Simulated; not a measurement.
# NiO2Sc2, ωPBEh: a self-consistent calculation at fixed positions

Program: an electronic-structure code (development build), plane waves with its own PAW datasets. The cell is a known structure type with other elements put in, then strained and with its atoms displaced. It was generated, and needn't be a real material.

## Input

Lengths are in Å, energies in eV and positions fractional. Keys for the starting density, mixing and convergence are left out.

```yaml
crystal:
  lattice:
    - [0.024759, 2.856549, 0.002792]
    - [2.486006, -1.406833, 0.014908]
    - [-0.872275, 1.413435, -7.889849]
  atoms:
    - { symbol: Ni, position: [0.98636, 0.004983, 0.997525], spin: 2.0 }
    - { symbol: O, position: [0.376597, 0.675201, 0.868906] }
    - { symbol: O, position: [0.602723, 0.34821, 0.116552] }
    - { symbol: Sc, position: [0.78544, 0.253635, 0.640312] }
    - { symbol: Sc, position: [0.242634, 0.823774, 0.378694] }
kpoints:
  mp_grid: { grid: [7, 7, 3], shift: [0, 0, 0] }
magnetization:
  spin_polarized: true
scf:
  occupations: { method: cold, width: 0.156 }
hamiltonian:
  pseudopotentials: { kind: paw }
  xc: wpbeh
basis:
  ecutwfc: 420
```

## Result

- Free energy: -11245.9164 eV per cell, -2249.1833 eV per atom (its zero depends on the PAW datasets)
- Energy extrapolated to zero smearing: -11245.9174 eV per cell
- Valence electrons: 52
- k-points at the start of the run: 74
- Spin: collinear
- Total spin moment of the cell: about 0.3 μB

Electrons near each atom are the smooth valence density's integral over a sphere (radii in Å: Ni 1.38, O 0.95, Sc 1.40). The spheres may overlap, only waves up to 11 Å⁻¹ are summed, and the values aren't ionic charges. The spin moments are the program's own, from other spheres that don't overlap.

| Atom | Electrons | Spin moment, μB |
|---|---|---|
| Ni 1 | 18.77 | 1.42 |
| O 2 | 5.79 | 0.04 |
| O 3 | 5.77 | 0.04 |
| Sc 4 | 9.98 | -0.33 |
| Sc 5 | 9.92 | -0.37 |

Long-wave Fourier components of the smooth valence density, as its integral over the cell times exp(-iG·r), in electrons:

| h k l | d, Å | Re | Im |
|---|---|---|---|
| 0 0 1 | 7.885 | 11.8 | 1.46 |
| 0 0 2 | 3.943 | 14.3 | 0.57 |
| 0 0 3 | 2.628 | 15.4 | -1.77 |
| 1 0 0 | 2.486 | 7.62 | 0.54 |
| 0 1 0 | 2.481 | 10.4 | -0.63 |
| 0 1 -1 | 2.450 | 5.09 | 0.86 |
| 1 -1 1 | 2.449 | 9.78 | 0.82 |
| 1 0 1 | 2.440 | 3.09 | 2.39 |
| 1 -1 0 | 2.407 | 1.26 | -0.23 |
| 1 0 -1 | 2.308 | 10.6 | 0.50 |
| 0 1 1 | 2.290 | 9.91 | -1.64 |
| 1 -1 2 | 2.276 | 8.61 | 0.23 |
| 0 1 -2 | 2.221 | 25.9 | -2.76 |
| 1 0 2 | 2.202 | 24.3 | 0.17 |

This state isn't known to be the ground state.
